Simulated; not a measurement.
# Mg4Cu2Ce2, a composed functional: a self-consistent calculation at fixed positions

Program: an electronic-structure code (development build), plane waves with its own PAW datasets. The cell is strained, with displaced atoms. It was generated, and needn't be a real material.

## Input

Lengths are in Å, energies in eV and positions fractional. Keys for the starting density, mixing and convergence are left out.

```yaml
crystal:
  lattice:
    - [-3.569049, 0.059962, 3.530984]
    - [3.603863, -0.072001, 3.565798]
    - [-0.131963, 6.85003, -0.012039]
  atoms:
    - { symbol: Mg, position: [0.971437, 0.45437, 0.264069] }
    - { symbol: Mg, position: [0.52974, 0.979541, 0.722882] }
    - { symbol: Mg, position: [0.053695, 0.469454, 0.780978] }
    - { symbol: Mg, position: [0.581069, 0.035625, 0.260734] }
    - { symbol: Cu, position: [0.010827, 0.979101, 0.523647] }
    - { symbol: Cu, position: [0.531708, 0.468022, 0.013092] }
    - { symbol: Ce, position: [0.990065, 0.994777, 0.020105] }
    - { symbol: Ce, position: [0.534532, 0.475419, 0.516187] }
kpoints:
  mp_grid: { grid: [4, 4, 3], shift: [0.5, 0.5, 0.0] }
magnetization:
  spin_polarized: false
scf:
  occupations: { method: fermi_dirac }
  lower_state_search: "off"
hamiltonian:
  pseudopotentials: { kind: paw }
  xc: { exchange: { b88: 0.31, rpbe: 0.69 }, correlation: lyp }
basis:
  ecutwfc: 420
```

## Result

- Free energy: -34138.6693 eV per cell, -4267.3337 eV per atom (its zero depends on the PAW datasets)
- Energy extrapolated to zero smearing: -34138.3915 eV per cell
- Valence electrons: 102
- k-points at the start of the run: 24
- Spin: not polarised

Electrons near each atom are the smooth valence density's integral over a sphere (radii in Å: Mg 1.40, Cu 1.40, Ce 1.40). The spheres may overlap, only waves up to 11 Å⁻¹ are summed, and the values aren't ionic charges.

| Atom | Electrons |
|---|---|
| Mg 1 | 9.12 |
| Mg 2 | 9.06 |
| Mg 3 | 9.02 |
| Mg 4 | 9.17 |
| Cu 5 | 18.29 |
| Cu 6 | 18.29 |
| Ce 7 | 9.49 |
| Ce 8 | 9.50 |

Long-wave Fourier components of the smooth valence density, as its integral over the cell times exp(-iG·r), in electrons:

| h k l | d, Å | Re | Im |
|---|---|---|---|
| 0 0 1 | 6.846 | -1.10 | 0.69 |
| 0 1 0 | 5.068 | 0.52 | -7.13 |
| 1 0 0 | 5.019 | 1.09 | 9.08 |
| 0 1 -1 | 4.131 | -17.1 | -6.38 |
| 1 0 1 | 4.095 | -9.14 | 3.08 |
| 0 1 1 | 4.018 | -25.3 | -2.12 |
| 1 0 -1 | 4.002 | -23.0 | 1.16 |
| 1 -1 0 | 3.584 | 12.4 | -1.94 |
| 1 1 0 | 3.548 | 15.3 | 4.45 |
| 0 0 2 | 3.423 | 11.9 | -6.90 |
| 1 -1 1 | 3.226 | -2.22 | 1.39 |
| 1 1 -1 | 3.154 | 0.80 | 1.47 |
| 1 1 1 | 3.146 | 0.99 | -1.56 |
| 1 -1 -1 | 3.127 | 3.45 | -2.87 |

This state isn't known to be the ground state.
